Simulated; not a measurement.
# FeF6Rb2K, PBEsol: a self-consistent calculation at fixed positions

Program: an electronic-structure code (development build), plane waves with its own PAW datasets. The cell is strained, with displaced atoms. It was generated, and needn't be a real material.

## Input

Lengths are in Å, energies in eV and positions fractional. Keys for the starting density, mixing and convergence are left out.

```yaml
crystal:
  lattice:
    - [0.008235, 4.497121, 4.533925]
    - [4.445993, 0.107784, 4.434376]
    - [4.44135, 4.392929, 0.112427]
  atoms:
    - { symbol: Fe, position: [0.998665, 0.017949, 0.983889] }
    - { symbol: F, position: [0.792427, 0.220617, 0.199293] }
    - { symbol: F, position: [0.226589, 0.775615, 0.221241] }
    - { symbol: F, position: [0.193497, 0.794123, 0.785261] }
    - { symbol: F, position: [0.776067, 0.204097, 0.796346] }
    - { symbol: F, position: [0.211607, 0.209528, 0.801784] }
    - { symbol: F, position: [0.778351, 0.796301, 0.208904] }
    - { symbol: Rb, position: [0.261686, 0.222227, 0.261546] }
    - { symbol: Rb, position: [0.761208, 0.73638, 0.750974] }
    - { symbol: K, position: [0.487908, 0.511091, 0.504526] }
kpoints:
  mp_grid: { grid: [4, 4, 4], shift: [0.0, 0.0, 0.0] }
magnetization:
  spin_polarized: false
scf:
  occupations: { method: fermi_dirac }
  lower_state_search: "off"
hamiltonian:
  pseudopotentials: { kind: paw }
  xc: pbesol
basis:
  ecutwfc: 420
```

## Result

- Free energy: -17209.3669 eV per cell, -1720.9367 eV per atom (its zero depends on the PAW datasets)
- Energy extrapolated to zero smearing: -17209.2330 eV per cell
- Valence electrons: 85
- k-points at the start of the run: 36
- Spin: not polarised

Electrons near each atom are the smooth valence density's integral over a sphere (radii in Å: Fe 1.40, F 0.96, Rb 1.40, K 1.40). The spheres may overlap, only waves up to 11 Å⁻¹ are summed, and the values aren't ionic charges.

| Atom | Electrons |
|---|---|
| Fe 1 | 16.93 |
| F 2 | 6.69 |
| F 3 | 6.66 |
| F 4 | 6.69 |
| F 5 | 6.71 |
| F 6 | 6.71 |
| F 7 | 6.67 |
| Rb 8 | 7.44 |
| Rb 9 | 7.43 |
| K 10 | 7.92 |

Long-wave Fourier components of the smooth valence density, as its integral over the cell times exp(-iG·r), in electrons:

| h k l | d, Å | Re | Im |
|---|---|---|---|
| 1 1 1 | 5.191 | 13.8 | 0.17 |
| 1 0 0 | 5.178 | 15.5 | -0.18 |
| 0 1 0 | 5.023 | 16.6 | -0.91 |
| 0 0 1 | 5.016 | 16.5 | 1.39 |
| 0 1 1 | 4.439 | 22.1 | -2.48 |
| 1 1 0 | 4.424 | 21.8 | -1.51 |
| 1 0 1 | 4.387 | 21.3 | 4.99 |
| 2 1 1 | 3.193 | 15.9 | 0.86 |
| 1 2 1 | 3.138 | 16.2 | 0.60 |
| 1 0 -1 | 3.129 | 17.4 | -0.88 |
| 1 1 2 | 3.122 | 16.2 | -0.32 |
| 1 -1 0 | 3.119 | 16.3 | 0.83 |
| 0 1 -1 | 3.043 | 16.3 | -3.56 |
| 2 2 1 | 2.705 | 2.02 | -0.90 |

This state isn't known to be the ground state.
